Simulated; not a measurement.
# Sn2Pt2, PBE: a self-consistent calculation at fixed positions

Program: an electronic-structure code (development build), plane waves with its own PAW datasets. The cell is a known structure type with other elements put in, then strained and with its atoms displaced. It was generated, and needn't be a real material.

## Input

Lengths are in Å, energies in eV and positions fractional. Keys for the starting density, mixing and convergence are left out.

```yaml
crystal:
  lattice:
    - [2.014381, 3.571933, 0.082909]
    - [-2.068112, 3.602955, -0.008953]
    - [0.128238, 0.059606, 5.503746]
  atoms:
    - { symbol: Sn, position: [0.326124, 0.320185, 0.257174] }
    - { symbol: Sn, position: [0.701327, 0.624574, 0.751577] }
    - { symbol: Pt, position: [0.017255, 0.98567, 0.990553] }
    - { symbol: Pt, position: [0.03368, 0.977613, 0.510986] }
kpoints:
  mp_grid: { grid: [5, 5, 4], shift: [0.0, 0.0, 0.5] }
magnetization:
  spin_polarized: false
scf:
  occupations: { method: fermi_dirac }
  lower_state_search: "off"
hamiltonian:
  pseudopotentials: { kind: paw }
  xc: pbe
basis:
  ecutwfc: 420
```

## Result

- Free energy: -37096.5194 eV per cell, -9274.1299 eV per atom (its zero depends on the PAW datasets)
- Energy extrapolated to zero smearing: -37096.4985 eV per cell
- Valence electrons: 64
- k-points at the start of the run: 50
- Spin: not polarised

Electrons near each atom are the smooth valence density's integral over a sphere (radii in Å: Sn 1.40, Pt 1.40). The spheres may overlap, only waves up to 11 Å⁻¹ are summed, and the values aren't ionic charges.

| Atom | Electrons |
|---|---|
| Sn 1 | 12.32 |
| Sn 2 | 12.40 |
| Pt 3 | 17.15 |
| Pt 4 | 17.18 |

Long-wave Fourier components of the smooth valence density, as its integral over the cell times exp(-iG·r), in electrons:

| h k l | d, Å | Re | Im |
|---|---|---|---|
| 0 0 1 | 5.498 | -0.39 | 1.98 |
| 1 1 0 | 3.587 | 15.1 | -2.01 |
| 0 1 0 | 3.570 | 14.3 | 1.01 |
| 1 0 0 | 3.522 | 17.4 | -3.34 |
| 1 0 1 | 3.036 | -14.5 | 4.23 |
| 0 1 -1 | 3.035 | 13.5 | 0.75 |
| 1 1 1 | 3.034 | 14.1 | 2.82 |
| 1 1 -1 | 2.975 | -13.4 | -2.35 |
| 0 1 1 | 2.955 | -12.9 | -1.05 |
| 1 0 -1 | 2.900 | 14.6 | -1.12 |
| 0 0 2 | 2.749 | 4.80 | 0.64 |
| 1 0 2 | 2.222 | 19.6 | -3.21 |
| 0 1 -2 | 2.210 | 21.0 | 3.31 |
| 1 1 2 | 2.205 | 20.7 | -0.62 |

This state isn't known to be the ground state.
